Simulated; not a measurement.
# Mo2As4, RPBE: a self-consistent calculation at fixed positions

Program: an electronic-structure code (development build), plane waves with its own PAW datasets. The cell matches entry 1528382 of the Crystallography Open Database, at 1.016 times its volume per atom.

## Input

Lengths are in Å, energies in eV and positions fractional. Keys for the starting density, mixing and convergence are left out.

```yaml
crystal:
  lattice:
    - [0.0, 3.317473, 0.0]
    - [4.557504, -1.658736, 0.0]
    - [-0.754544, 1.658736, -6.76295]
  atoms:
    - { symbol: Mo, position: [0.8452, 0.3922, 0.7018] }
    - { symbol: Mo, position: [0.1548, 0.6078, 0.2982] }
    - { symbol: As, position: [0.1665, 0.2568, 0.9688] }
    - { symbol: As, position: [0.8785, 0.7432, 0.0312] }
    - { symbol: As, position: [0.5933, 0.8021, 0.6067] }
    - { symbol: As, position: [0.3979, 0.1979, 0.3933] }
kpoints:
  mp_grid: { grid: [6, 4, 3], shift: [0.5, 0.5, 0.5] }
magnetization:
  spin_polarized: false
scf:
  occupations: { method: fermi_dirac }
  lower_state_search: "off"
hamiltonian:
  pseudopotentials: { kind: paw }
  xc: rpbe
basis:
  ecutwfc: 420
```

## Result

- Free energy: -29375.2775 eV per cell, -4895.8796 eV per atom (its zero depends on the PAW datasets)
- Energy extrapolated to zero smearing: -29375.2380 eV per cell
- Valence electrons: 88
- k-points at the start of the run: 36
- Spin: not polarised

Electrons near each atom are the smooth valence density's integral over a sphere (radii in Å: Mo 1.40, As 1.40). The spheres may overlap, only waves up to 11 Å⁻¹ are summed, and the values aren't ionic charges.

| Atom | Electrons |
|---|---|
| Mo 1 | 12.81 |
| Mo 2 | 12.81 |
| As 3 | 14.30 |
| As 4 | 14.30 |
| As 5 | 14.19 |
| As 6 | 14.19 |

Long-wave Fourier components of the smooth valence density, as the integral over the cell of the density times exp(-iG·r), in electrons:

| h k l | d, Å | Re | Im |
|---|---|---|---|
| 0 0 1 | 6.763 | -1.95 | 0.00 |
| 0 1 0 | 4.529 | -9.64 | 0.00 |
| 0 1 -1 | 3.973 | -4.84 | 0.00 |
| 0 1 1 | 3.584 | -0.24 | 0.00 |
| 0 0 2 | 3.381 | 10.5 | 0.00 |
| 1 0 0 | 3.061 | 4.73 | -2.22 |
| 1 -1 1 | 3.061 | 4.73 | -2.22 |
| 1 0 1 | 3.011 | 5.93 | -1.99 |
| 1 -1 0 | 3.011 | 5.93 | -1.99 |
| 0 1 -2 | 2.866 | -10.1 | 0.00 |
| 1 -1 2 | 2.610 | 34.4 | -0.65 |
| 1 0 -1 | 2.610 | 34.4 | -0.65 |
| 0 1 2 | 2.576 | 27.7 | 0.00 |
| 1 0 2 | 2.518 | 21.9 | -2.00 |

This state isn't known to be the ground state.
